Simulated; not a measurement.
# Cr2Ag2Hg4, PBE: a self-consistent calculation at fixed positions

Program: an electronic-structure code (development build), plane waves with its own PAW datasets. The cell is a known structure type with other elements put in, then strained and with its atoms displaced. It was generated, and needn't be a real material.

## Input

Lengths are in Å, energies in eV and positions fractional. Keys for the starting density, mixing and convergence are left out.

```yaml
crystal:
  lattice:
    - [4.487297, 3.558836, 0.006913]
    - [4.486246, -3.557512, 0.00998]
    - [-0.010126, 0.002317, -5.385278]
  atoms:
    - { symbol: Cr, position: [0.216122, 0.764408, 0.763487] }
    - { symbol: Cr, position: [0.755469, 0.211827, 0.2372] }
    - { symbol: Ag, position: [0.506652, 0.508607, 0.013882] }
    - { symbol: Ag, position: [0.484789, 0.494392, 0.515925] }
    - { symbol: Hg, position: [0.693188, 0.965876, 0.746846] }
    - { symbol: Hg, position: [0.331442, 0.036423, 0.223751] }
    - { symbol: Hg, position: [0.973765, 0.694147, 0.292189] }
    - { symbol: Hg, position: [0.017934, 0.327994, 0.777965] }
kpoints:
  mp_grid: { grid: [3, 3, 4], shift: [0.0, 0.0, 0.0] }
magnetization:
  spin_polarized: false
scf:
  occupations: { method: tetrahedron }
  lower_state_search: "off"
hamiltonian:
  pseudopotentials: { kind: paw }
  xc: pbe
basis:
  ecutwfc: 420
```

## Result

- Free energy: -77181.7442 eV per cell, -9647.7180 eV per atom (its zero depends on the PAW datasets)
- Valence electrons: 146
- k-points at the start of the run: 19
- Spin: not polarised

Electrons near each atom are the smooth valence density's integral over a sphere (radii in Å: Cr 1.40, Ag 1.40, Hg 1.40). The spheres may overlap, only waves up to 11 Å⁻¹ are summed, and the values aren't ionic charges.

| Atom | Electrons |
|---|---|
| Cr 1 | 13.21 |
| Cr 2 | 13.19 |
| Ag 3 | 18.32 |
| Ag 4 | 18.26 |
| Hg 5 | 18.52 |
| Hg 6 | 18.52 |
| Hg 7 | 18.51 |
| Hg 8 | 18.51 |

Long-wave Fourier components of the smooth valence density, as its integral over the cell times exp(-iG·r), in electrons:

| h k l | d, Å | Re | Im |
|---|---|---|---|
| 1 0 0 | 5.577 | -10.7 | 1.38 |
| 0 1 0 | 5.575 | -9.78 | 1.35 |
| 0 0 1 | 5.385 | 3.00 | 0.77 |
| 1 1 0 | 4.487 | 17.2 | 6.70 |
| 0 1 -1 | 3.879 | 3.58 | -1.69 |
| 1 0 -1 | 3.877 | -0.87 | -5.49 |
| 1 0 1 | 3.871 | -3.50 | 2.78 |
| 0 1 1 | 3.868 | 1.42 | -8.73 |
| 1 -1 0 | 3.558 | -5.47 | 0.40 |
| 1 1 -1 | 3.454 | -0.91 | -10.8 |
| 1 1 1 | 3.441 | 2.42 | -9.00 |
| 1 -1 1 | 2.970 | -44.2 | 2.00 |
| 1 -1 -1 | 2.967 | 39.8 | 2.78 |
| 2 0 0 | 2.788 | 14.1 | 1.69 |

This state isn't known to be the ground state.
